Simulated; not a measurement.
# Ag6K2Te4, r2SCAN: a self-consistent calculation at fixed positions

Program: an electronic-structure code (development build), plane waves with its own PAW datasets. The cell is disordered. It was generated, and needn't be a real material.

## Input

Lengths are in Å, energies in eV and positions fractional. Keys for the starting density, mixing and convergence are left out.

```yaml
crystal:
  lattice:
    - [7.541228, 0.457835, 0.893534]
    - [0.745416, 7.296005, 1.405656]
    - [0.968703, -1.29756, 6.784929]
  atoms:
    - { symbol: Ag, position: [0.544304, 0.516448, 0.186409] }
    - { symbol: Ag, position: [0.369292, 0.503976, 0.626004] }
    - { symbol: Ag, position: [0.813223, 0.47698, 0.430106] }
    - { symbol: Ag, position: [0.389464, 0.927106, 0.596186] }
    - { symbol: K, position: [0.064004, 0.273288, 0.925071] }
    - { symbol: K, position: [0.74509, 0.095107, 0.681937] }
    - { symbol: Te, position: [0.078404, 0.798945, 0.867492] }
    - { symbol: Te, position: [0.158599, 0.57467, 0.201076] }
    - { symbol: Ag, position: [0.753969, 0.65567, 0.82248] }
    - { symbol: Ag, position: [0.448672, 0.951845, 0.076823] }
    - { symbol: Te, position: [0.180528, 0.243731, 0.429192] }
    - { symbol: Te, position: [0.046534, 0.954378, 0.262025] }
kpoints:
  mp_grid: { grid: [3, 3, 3], shift: [0.5, 0.0, 0.5] }
magnetization:
  spin_polarized: false
scf:
  occupations: { method: fermi_dirac, width: 0.1094 }
  lower_state_search: "off"
hamiltonian:
  pseudopotentials: { kind: paw }
  xc: r2scan
basis:
  ecutwfc: 500
```

## Result

- Free energy: -76684.9347 eV per cell, -6390.4112 eV per atom (its zero depends on the PAW datasets)
- Energy extrapolated to zero smearing: -76684.8286 eV per cell
- Valence electrons: 196
- k-points at the start of the run: 14
- Spin: not polarised

Electrons near each atom are the smooth valence density's integral over a sphere (radii in Å: Ag 1.40, K 1.40, Te 1.40). The spheres may overlap, only waves up to 11 Å⁻¹ are summed, and the values aren't ionic charges.

| Atom | Electrons |
|---|---|
| Ag 1 | 17.91 |
| Ag 2 | 17.86 |
| Ag 3 | 17.93 |
| Ag 4 | 17.86 |
| K 5 | 7.86 |
| K 6 | 7.84 |
| Te 7 | 14.10 |
| Te 8 | 14.11 |
| Ag 9 | 17.90 |
| Ag 10 | 17.87 |
| Te 11 | 14.10 |
| Te 12 | 14.13 |

Long-wave Fourier components of the smooth valence density, as the integral over the cell of the density times exp(-iG·r), in electrons:

| h k l | d, Å | Re | Im |
|---|---|---|---|
| 0 1 0 | 7.343 | -18.6 | 25.1 |
| 1 0 0 | 7.261 | -4.56 | -22.3 |
| 0 0 1 | 6.768 | -8.82 | -6.33 |
| 1 1 0 | 5.707 | -1.62 | -28.3 |
| 1 0 1 | 5.684 | -9.63 | -0.28 |
| 0 1 -1 | 5.051 | 24.5 | 14.7 |
| 0 1 1 | 4.905 | -0.59 | 32.6 |
| 1 1 1 | 4.774 | -8.63 | -0.91 |
| 1 -1 0 | 4.750 | 6.49 | -13.8 |
| 1 0 -1 | 4.444 | 13.1 | 11.1 |
| 1 -1 1 | 4.259 | -6.20 | -7.41 |
| 1 1 -1 | 4.042 | 7.03 | 21.3 |
| 0 2 0 | 3.671 | 49.7 | 5.43 |
| 2 0 0 | 3.631 | 2.73 | 2.18 |

This state isn't known to be the ground state.
